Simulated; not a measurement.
# Na3HgP2, PBE: a self-consistent calculation at fixed positions

Program: an electronic-structure code (development build), plane waves with its own PAW datasets. The cell is a crystal's, with a point defect. It was generated, and needn't be a real material.

## Input

Lengths are in Å, energies in eV and positions fractional. Keys for the starting density, mixing and convergence are left out.

```yaml
crystal:
  lattice:
    - [4.996283, 0.068874, -0.03755]
    - [-2.438495, 4.453638, 0.047606]
    - [-0.103364, -2.93566, 8.251712]
  atoms:
    - { symbol: Na, position: [0.221118, 0.428304, 0.649425] }
    - { symbol: Na, position: [0.814653, 0.603882, 0.371374] }
    - { symbol: Hg, position: [0.966806, 0.991261, 0.990922] }
    - { symbol: P, position: [0.07069, 0.168664, 0.320498] }
    - { symbol: P, position: [0.910275, 0.825479, 0.708294] }
    - { symbol: Na, position: [0.617454, 0.237258, 0.798702] }
kpoints:
  mp_grid: { grid: [4, 4, 2], shift: [0.0, 0.0, 0.5] }
magnetization:
  spin_polarized: false
scf:
  occupations: { method: gaussian, width: 0.2956 }
  lower_state_search: "off"
hamiltonian:
  pseudopotentials: { kind: paw }
  xc: pbe
basis:
  ecutwfc: 420
```

## Result

- Free energy: -19784.3992 eV per cell, -3297.3999 eV per atom (its zero depends on the PAW datasets)
- Energy extrapolated to zero smearing: -19784.3226 eV per cell
- Valence electrons: 57
- k-points at the start of the run: 16
- Spin: not polarised

Electrons near each atom are the smooth valence density's integral over a sphere (radii in Å: Na 1.40, Hg 1.40, P 1.39). The spheres may overlap, only waves up to 11 Å⁻¹ are summed, and the values aren't ionic charges.

| Atom | Electrons |
|---|---|
| Na 1 | 8.31 |
| Na 2 | 8.28 |
| Hg 3 | 18.62 |
| P 4 | 4.13 |
| P 5 | 4.47 |
| Na 6 | 8.25 |

Long-wave Fourier components of the smooth valence density, as its integral over the cell times exp(-iG·r), in electrons:

| h k l | d, Å | Re | Im |
|---|---|---|---|
| 0 0 1 | 8.270 | 7.15 | 10.1 |
| 0 1 -1 | 4.404 | 15.3 | -2.48 |
| 1 0 0 | 4.342 | 19.7 | 8.13 |
| 1 -1 0 | 4.265 | 19.0 | -2.50 |
| 0 1 0 | 4.237 | 6.48 | -5.10 |
| 1 0 -1 | 4.169 | 5.67 | 9.73 |
| 0 0 2 | 4.135 | 1.89 | 7.12 |
| 1 -1 1 | 4.050 | 6.08 | -2.39 |
| 0 1 -2 | 3.612 | 14.5 | 3.89 |
| 1 0 1 | 3.585 | 11.4 | -1.03 |
| 1 -1 -1 | 3.575 | 12.2 | 4.67 |
| 0 1 1 | 3.350 | 28.9 | -1.84 |
| 1 0 -2 | 3.310 | 28.4 | -0.43 |
| 1 -1 2 | 3.224 | 27.8 | 3.30 |

This state isn't known to be the ground state.
